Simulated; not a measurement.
# Ba2Ti2O6, r2SCAN: a self-consistent calculation at fixed positions

Program: an electronic-structure code (development build), plane waves with its own PAW datasets. The cell matches entry 9014179 of the Crystallography Open Database, at 1.028 times its volume per atom.

## Input

Lengths are in Å, energies in eV and positions fractional. Keys for the starting density, mixing and convergence are left out.

```yaml
crystal:
  lattice:
    - [4.05408717, 4.0432062, 0.0]
    - [4.03234543, -4.0432062, 0.0]
    - [0.01087087, 0.01084059, 4.04318602]
  atoms:
    - { symbol: Ba, position: [0.0, 0.0, 0.0] }
    - { symbol: Ba, position: [0.5, 0.5, 0.0] }
    - { symbol: Ti, position: [0.4864, 0.0, 0.4864] }
    - { symbol: Ti, position: [0.9864, 0.5, 0.4864] }
    - { symbol: O, position: [0.0093, 0.5, 0.0181] }
    - { symbol: O, position: [0.5093, 0.0, 0.0181] }
    - { symbol: O, position: [0.2637, 0.7544, 0.5093] }
    - { symbol: O, position: [0.7637, 0.2544, 0.5093] }
    - { symbol: O, position: [0.2637, 0.2456, 0.5093] }
    - { symbol: O, position: [0.7637, 0.7456, 0.5093] }
kpoints:
  mp_grid: { grid: [3, 3, 5], shift: [0.0, 0.5, 0.5] }
magnetization:
  spin_polarized: true
scf:
  occupations: { method: cold, width: 0.0457 }
hamiltonian:
  pseudopotentials: { kind: paw }
  xc: r2scan
basis:
  ecutwfc: 500
```

## Result

- Free energy: -20367.6421 eV per cell, -2036.7642 eV per atom (its zero depends on the PAW datasets)
- Energy extrapolated to zero smearing: -20367.6421 eV per cell
- Valence electrons: 80
- k-points at the start of the run: 16
- Spin: collinear, with every site's spin moment under 0.01 μB

Electrons near each atom are the smooth valence density's integral over a sphere (radii in Å: Ba 1.40, Ti 1.40, O 0.95). The spheres may overlap, only waves up to 11 Å⁻¹ are summed, and the values aren't ionic charges.

| Atom | Electrons |
|---|---|
| Ba 1 | 7.42 |
| Ba 2 | 7.42 |
| Ti 3 | 11.70 |
| Ti 4 | 11.70 |
| O 5 | 5.73 |
| O 6 | 5.73 |
| O 7 | 5.73 |
| O 8 | 5.73 |
| O 9 | 5.73 |
| O 10 | 5.73 |

Long-wave Fourier components of the smooth valence density, as its integral over the cell times exp(-iG·r), in electrons:

| h k l | d, Å | Re | Im |
|---|---|---|---|
| 1 1 0 | 4.043 | -17.1 | -1.49 |
| 1 -1 0 | 4.043 | -17.1 | -1.49 |
| 0 0 1 | 4.043 | -17.1 | -1.49 |
| 2 0 0 | 2.863 | 11.2 | 4.44 |
| 1 1 1 | 2.863 | 11.2 | 4.44 |
| 1 -1 1 | 2.863 | 11.2 | 4.44 |
| 0 2 0 | 2.855 | 11.1 | 0.00 |
| 1 1 -1 | 2.855 | 11.1 | 0.00 |
| 1 -1 -1 | 2.855 | 11.1 | 0.00 |
| 2 0 1 | 2.341 | 14.3 | -8.12 |
| 2 0 -1 | 2.332 | 14.4 | -2.71 |
| 0 2 1 | 2.332 | 14.4 | -2.71 |
| 0 2 -1 | 2.332 | 14.4 | 2.71 |
| 2 2 0 | 2.022 | 29.8 | -1.25 |

This state isn't known to be the ground state.
